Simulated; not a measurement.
# Er2Sb4, r2SCAN: a self-consistent calculation at fixed positions

Program: an electronic-structure code (development build), plane waves with its own PAW datasets. The cell is a known structure type with other elements put in, at an estimated volume. It was generated, and needn't be a real material.

## Input

Lengths are in Å, energies in eV and positions fractional. Keys for the starting density, mixing and convergence are left out.

```yaml
crystal:
  lattice:
    - [0.0, 4.28834668, 4.28834668]
    - [4.28834668, 0.0, 4.28834668]
    - [4.28834668, 4.28834668, 0.0]
  atoms:
    - { symbol: Er, position: [0.0, 0.0, 0.0] }
    - { symbol: Er, position: [0.25, 0.25, 0.25] }
    - { symbol: Sb, position: [0.625, 0.625, 0.625] }
    - { symbol: Sb, position: [0.125, 0.625, 0.625] }
    - { symbol: Sb, position: [0.625, 0.625, 0.125] }
    - { symbol: Sb, position: [0.625, 0.125, 0.625] }
kpoints:
  mp_grid: { grid: [4, 4, 4], shift: [0.0, 0.0, 0.0] }
magnetization:
  spin_polarized: false
scf:
  occupations: { method: fermi_dirac, width: 0.0458 }
  lower_state_search: standard
hamiltonian:
  pseudopotentials: { kind: paw }
  xc: r2scan
basis:
  ecutwfc: 500
```

## Result

- Free energy: -50191.2376 eV per cell, -8365.2063 eV per atom (its zero depends on the PAW datasets)
- Energy extrapolated to zero smearing: -50191.0927 eV per cell
- Valence electrons: 104
- k-points at the start of the run: 36 (the crystal's symmetry wasn't imposed)
- Spin: not polarised

Electrons near each atom are the smooth valence density's integral over a sphere (radii in Å: Er 1.40, Sb 1.40). The spheres may overlap, only waves up to 11 Å⁻¹ are summed, and the values aren't ionic charges.

| Atom | Electrons |
|---|---|
| Er 1 | 19.98 |
| Er 2 | 19.98 |
| Sb 3 | 13.19 |
| Sb 4 | 13.19 |
| Sb 5 | 13.19 |
| Sb 6 | 13.19 |

Long-wave Fourier components of the smooth valence density, as its integral over the cell times exp(-iG·r), in electrons:

| h k l | d, Å | Re | Im |
|---|---|---|---|
| 0 0 1 | 4.952 | 1.33 | -1.33 |
| 0 1 0 | 4.952 | 1.33 | -1.33 |
| 1 0 0 | 4.952 | 1.33 | -1.33 |
| 1 1 1 | 4.952 | 1.33 | 1.33 |
| 0 1 -1 | 3.032 | 29.3 | 0.00 |
| 1 0 -1 | 3.032 | 29.3 | 0.00 |
| 1 1 2 | 3.032 | 29.3 | 0.00 |
| 1 -1 0 | 3.032 | 29.3 | 0.00 |
| 1 2 1 | 3.032 | 29.3 | 0.00 |
| 2 1 1 | 3.032 | 29.3 | 0.00 |
| 0 1 2 | 2.586 | 24.2 | 24.2 |
| 0 2 1 | 2.586 | 24.2 | 24.2 |
| 1 0 2 | 2.586 | 24.2 | 24.2 |
| 1 1 -1 | 2.586 | 24.2 | -24.2 |

This state isn't known to be the ground state.
